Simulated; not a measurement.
# Ca2InNd, a composed functional: a self-consistent calculation at fixed positions

Program: an electronic-structure code (development build), plane waves with its own PAW datasets. The cell is a known structure type with other elements put in, then strained and with its atoms displaced. It was generated, and needn't be a real material.

## Input

Lengths are in Å, energies in eV and positions fractional. Keys for the starting density, mixing and convergence are left out.

```yaml
crystal:
  lattice:
    - [-0.102848, 3.763992, 3.898022]
    - [3.681657, -0.002341, 3.797515]
    - [3.73056, 3.712388, -0.051244]
  atoms:
    - { symbol: Ca, position: [0.215687, 0.222944, 0.261412] }
    - { symbol: Ca, position: [0.713194, 0.799819, 0.760361] }
    - { symbol: In, position: [0.043224, 0.992216, 0.969023] }
    - { symbol: Nd, position: [0.486194, 0.511061, 0.450067] }
kpoints:
  mp_grid: { grid: [4, 4, 4], shift: [0.0, 0.0, 0.5] }
magnetization:
  spin_polarized: true
scf:
  occupations: { method: methfessel_paxton, width: 0.0218 }
hamiltonian:
  pseudopotentials: { kind: paw }
  xc:
    exchange: { pbe: { weight: 1.0, kappa: 0.62, mu: 0.208 } }
    correlation: pbe
basis:
  ecutwfc: 420
```

## Result

- Free energy: -16520.5921 eV per cell, -4130.1480 eV per atom (its zero depends on the PAW datasets)
- Energy extrapolated to zero smearing: -16520.5921 eV per cell
- Valence electrons: 47
- k-points at the start of the run: 32
- Spin: collinear
- Total spin moment of the cell: about 4.7 μB

Electrons near each atom are the smooth valence density's integral over a sphere (radii in Å: Ca 1.40, In 1.40, Nd 1.40). The spheres may overlap, only waves up to 11 Å⁻¹ are summed, and the values aren't ionic charges. The spin moments are the program's own, from other spheres that don't overlap.

| Atom | Electrons | Spin moment, μB |
|---|---|---|
| Ca 1 | 8.60 | 0.14 |
| Ca 2 | 8.60 | 0.14 |
| In 3 | 11.56 | -0.05 |
| Nd 4 | 11.72 | 3.71 |

Long-wave Fourier components of the smooth valence density, as its integral over the cell times exp(-iG·r), in electrons:

| h k l | d, Å | Re | Im |
|---|---|---|---|
| 1 0 0 | 4.472 | -0.02 | -3.56 |
| 0 0 1 | 4.391 | 0.71 | -1.00 |
| 0 1 0 | 4.319 | 3.99 | 0.89 |
| 1 1 1 | 4.314 | -2.31 | -3.61 |
| 1 1 0 | 3.871 | 4.62 | -3.89 |
| 0 1 1 | 3.755 | 4.16 | 5.99 |
| 1 0 1 | 3.739 | 3.60 | 0.52 |
| 1 0 -1 | 2.750 | 21.8 | -1.49 |
| 2 1 1 | 2.706 | 21.2 | 3.33 |
| 0 1 -1 | 2.673 | 21.6 | -3.11 |
| 1 -1 0 | 2.668 | 21.2 | 1.58 |
| 1 2 1 | 2.643 | 20.9 | 1.67 |
| 1 1 2 | 2.631 | 20.6 | 4.59 |
| 2 1 0 | 2.358 | -1.44 | -3.96 |

This state isn't known to be the ground state. An open f shell has many self-consistent states, and a run often ends in a higher one.
